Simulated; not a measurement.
# CuC4F6, a composed functional: a self-consistent calculation at fixed positions

Program: an electronic-structure code (development build), plane waves with its own PAW datasets. The cell is a known structure type with other elements put in, then strained and with its atoms displaced. It was generated, and needn't be a real material.

## Input

Lengths are in Å, energies in eV and positions fractional. Keys for the starting density, mixing and convergence are left out.

```yaml
crystal:
  lattice:
    - [4.862447, -0.002736, -0.015547]
    - [-1.662565, 5.414572, 0.040693]
    - [-2.091649, -2.272169, 5.44014]
  atoms:
    - { symbol: Cu, position: [0.985585, 0.99374, 0.988191] }
    - { symbol: C, position: [0.208935, 0.129015, 0.812762] }
    - { symbol: C, position: [0.784351, 0.86791, 0.192668] }
    - { symbol: F, position: [0.385302, 0.017898, 0.742297] }
    - { symbol: F, position: [0.619739, 0.983781, 0.260019] }
    - { symbol: C, position: [0.191543, 0.325765, 0.733652] }
    - { symbol: C, position: [0.799477, 0.683954, 0.264124] }
    - { symbol: F, position: [0.331069, 0.400002, 0.619629] }
    - { symbol: F, position: [0.662571, 0.584449, 0.372651] }
    - { symbol: F, position: [0.029168, 0.463016, 0.776572] }
    - { symbol: F, position: [0.977212, 0.544631, 0.21911] }
kpoints:
  mp_grid: { grid: [4, 4, 4], shift: [0.0, 0.5, 0.5] }
magnetization:
  spin_polarized: false
scf:
  occupations: { method: fermi_dirac, width: 0.083 }
  lower_state_search: "off"
hamiltonian:
  pseudopotentials: { kind: paw }
  xc: { exchange: { pbe: 0.69, slater: 0.31 }, correlation: vwn5 }
basis:
  ecutwfc: 420
```

## Result

- Free energy: -12485.3944 eV per cell, -1135.0359 eV per atom (its zero depends on the PAW datasets)
- Energy extrapolated to zero smearing: -12485.3345 eV per cell
- Valence electrons: 77
- k-points at the start of the run: 32
- Spin: not polarised

Electrons near each atom are the smooth valence density's integral over a sphere (radii in Å: Cu 1.40, C 1.06, F 0.96). The spheres may overlap, only waves up to 11 Å⁻¹ are summed, and the values aren't ionic charges.

| Atom | Electrons |
|---|---|
| Cu 1 | 18.60 |
| C 2 | 4.88 |
| C 3 | 5.27 |
| F 4 | 6.85 |
| F 5 | 6.91 |
| C 6 | 6.15 |
| C 7 | 5.98 |
| F 8 | 7.00 |
| F 9 | 6.98 |
| F 10 | 6.88 |
| F 11 | 6.81 |

Long-wave Fourier components of the smooth valence density, as its integral over the cell times exp(-iG·r), in electrons:

| h k l | d, Å | Re | Im |
|---|---|---|---|
| 0 0 1 | 5.448 | 11.6 | 0.95 |
| 0 1 0 | 5.008 | 8.63 | 0.55 |
| 0 1 -1 | 4.677 | 4.32 | -0.25 |
| 1 0 -1 | 4.369 | -4.35 | 0.07 |
| 1 0 0 | 4.173 | 16.4 | 1.38 |
| 1 -1 0 | 4.155 | 17.1 | 0.81 |
| 1 -1 -1 | 3.520 | 8.91 | 0.00 |
| 0 1 1 | 3.140 | 35.5 | 2.33 |
| 1 -1 1 | 3.123 | 7.11 | 1.39 |
| 1 1 -1 | 3.104 | 9.89 | 1.12 |
| 1 0 -2 | 2.953 | 17.0 | -0.87 |
| 0 1 -2 | 2.900 | 16.0 | -2.40 |
| 1 0 1 | 2.775 | 42.2 | 2.68 |
| 0 0 2 | 2.724 | -12.3 | 1.98 |

This state isn't known to be the ground state.
